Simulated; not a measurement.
# Ca2H2Br2, PBE: a self-consistent calculation at fixed positions

Program: an electronic-structure code (development build), plane waves with its own PAW datasets. The cell matches entry 9009166 of the Crystallography Open Database, at 1.024 times its volume per atom.

## Input

Lengths are in Å, energies in eV and positions fractional. Keys for the starting density, mixing and convergence are left out.

```yaml
crystal:
  lattice:
    - [3.88902, 0.0, 0.0]
    - [0.0, 3.88902, 0.0]
    - [0.0, 0.0, 7.974608]
  atoms:
    - { symbol: Ca, position: [0.0, 0.5, 0.14] }
    - { symbol: Ca, position: [0.5, 0.0, 0.86] }
    - { symbol: H, position: [0.0, 0.0, 0.0] }
    - { symbol: H, position: [0.5, 0.5, 0.0] }
    - { symbol: Br, position: [0.0, 0.5, 0.67] }
    - { symbol: Br, position: [0.5, 0.0, 0.33] }
kpoints:
  mp_grid: { grid: [5, 5, 3], shift: [0.0, 0.0, 0.5] }
magnetization:
  spin_polarized: false
scf:
  occupations: { method: fermi_dirac, width: 0.133 }
  lower_state_search: "off"
hamiltonian:
  pseudopotentials: { kind: paw }
  xc: pbe
basis:
  ecutwfc: 420
```

## Result

- Free energy: -9239.6597 eV per cell, -1539.9433 eV per atom (its zero depends on the PAW datasets)
- Energy extrapolated to zero smearing: -9239.6597 eV per cell
- Valence electrons: 36
- k-points at the start of the run: 12
- Spin: not polarised

Electrons near each atom are the smooth valence density's integral over a sphere (radii in Å: Ca 1.40, H 0.66, Br 1.40). The spheres may overlap, only waves up to 11 Å⁻¹ are summed, and the values aren't ionic charges.

| Atom | Electrons |
|---|---|
| Ca 1 | 8.43 |
| Ca 2 | 8.43 |
| H 3 | 0.69 |
| H 4 | 0.69 |
| Br 5 | 6.08 |
| Br 6 | 6.08 |

Long-wave Fourier components of the smooth valence density, as its integral over the cell times exp(-iG·r), in electrons:

| h k l | d, Å | Re | Im |
|---|---|---|---|
| 0 0 1 | 7.975 | 7.32 | 0.00 |
| 0 0 2 | 3.987 | -5.28 | 0.00 |
| 0 1 1 | 3.495 | 0.00 | 3.14 |
| 0 1 -1 | 3.495 | 0.00 | -3.14 |
| 1 0 1 | 3.495 | 0.00 | -3.14 |
| 1 0 -1 | 3.495 | 0.00 | 3.14 |
| 0 1 2 | 2.784 | 0.00 | 14.5 |
| 0 1 -2 | 2.784 | 0.00 | -14.5 |
| 1 0 2 | 2.784 | 0.00 | -14.5 |
| 1 0 -2 | 2.784 | 0.00 | 14.5 |
| 1 1 0 | 2.750 | -13.6 | 0.00 |
| 1 -1 0 | 2.750 | -13.6 | 0.00 |
| 0 0 3 | 2.658 | -3.10 | 0.00 |
| 1 1 1 | 2.600 | -2.90 | 0.00 |

This state isn't known to be the ground state.
